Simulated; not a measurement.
# Hg4Br4S4Cu4, PBE: a self-consistent calculation at fixed positions

Program: an electronic-structure code (development build), plane waves with its own PAW datasets. The cell is strained, with displaced atoms. It was generated, and needn't be a real material.

## Input

Lengths are in Å, energies in eV and positions fractional. Keys for the starting density, mixing and convergence are left out.

```yaml
crystal:
  lattice:
    - [9.890284, -0.009118, -0.047259]
    - [-0.008366, 9.086213, 0.023241]
    - [-0.019538, 0.010472, 4.078528]
  atoms:
    - { symbol: Hg, position: [0.262685, 0.223062, 0.502178] }
    - { symbol: Hg, position: [0.75806, 0.781074, 0.50078] }
    - { symbol: Br, position: [0.247105, 0.974949, 0.005828] }
    - { symbol: Br, position: [0.758872, 0.031051, 0.010615] }
    - { symbol: Hg, position: [0.504825, 0.514676, 0.497072] }
    - { symbol: Hg, position: [0.99344, 0.499212, 0.479667] }
    - { symbol: S, position: [0.483739, 0.228698, 0.476566] }
    - { symbol: S, position: [0.515317, 0.760043, 0.514445] }
    - { symbol: S, position: [0.978383, 0.750767, 0.502924] }
    - { symbol: S, position: [0.018116, 0.24254, 0.503791] }
    - { symbol: Br, position: [0.25316, 0.528545, 0.989762] }
    - { symbol: Br, position: [0.744494, 0.462876, 0.012382] }
    - { symbol: Cu, position: [0.573342, 0.20544, 0.007499] }
    - { symbol: Cu, position: [0.41911, 0.79276, 0.984641] }
    - { symbol: Cu, position: [0.076042, 0.797183, 0.990647] }
    - { symbol: Cu, position: [0.918231, 0.206446, 0.999555] }
kpoints:
  mp_grid: { grid: [2, 2, 5], shift: [0.0, 0.5, 0.5] }
magnetization:
  spin_polarized: false
scf:
  occupations: { method: fermi_dirac }
  lower_state_search: "off"
hamiltonian:
  pseudopotentials: { kind: paw }
  xc: pbe
basis:
  ecutwfc: 420
```

## Result

- Free energy: -96498.5460 eV per cell, -6031.1591 eV per atom (its zero depends on the PAW datasets)
- Energy extrapolated to zero smearing: -96498.5457 eV per cell
- Valence electrons: 208
- k-points at the start of the run: 10
- Spin: not polarised

Electrons near each atom are the smooth valence density's integral over a sphere (radii in Å: Hg 1.40, Br 1.40, S 1.32, Cu 1.40). The spheres may overlap, only waves up to 11 Å⁻¹ are summed, and the values aren't ionic charges.

| Atom | Electrons |
|---|---|
| Hg 1 | 18.75 |
| Hg 2 | 18.74 |
| Br 3 | 6.18 |
| Br 4 | 6.22 |
| Hg 5 | 18.64 |
| Hg 6 | 18.69 |
| S 7 | 5.64 |
| S 8 | 5.63 |
| S 9 | 5.71 |
| S 10 | 5.49 |
| Br 11 | 6.03 |
| Br 12 | 6.04 |
| Cu 13 | 18.65 |
| Cu 14 | 18.61 |
| Cu 15 | 18.57 |
| Cu 16 | 18.69 |

Long-wave Fourier components of the smooth valence density, as its integral over the cell times exp(-iG·r), in electrons:

| h k l | d, Å | Re | Im |
|---|---|---|---|
| 1 0 0 | 9.890 | -0.66 | 1.26 |
| 0 1 0 | 9.086 | -9.08 | 0.93 |
| 1 -1 0 | 6.697 | 0.83 | -1.99 |
| 1 1 0 | 6.685 | -0.52 | 0.02 |
| 2 0 0 | 4.945 | 35.0 | 6.70 |
| 0 2 0 | 4.543 | -53.4 | -2.49 |
| 2 -1 0 | 4.347 | -26.5 | -0.53 |
| 2 1 0 | 4.340 | -24.6 | 2.23 |
| 1 -2 0 | 4.131 | -3.75 | -3.93 |
| 1 2 0 | 4.125 | 5.98 | 5.92 |
| 0 0 1 | 4.078 | 6.36 | -0.68 |
| 1 0 -1 | 3.783 | -1.83 | -0.21 |
| 1 0 1 | 3.758 | 2.80 | -2.31 |
| 0 1 1 | 3.728 | 36.2 | 0.52 |

This state isn't known to be the ground state.
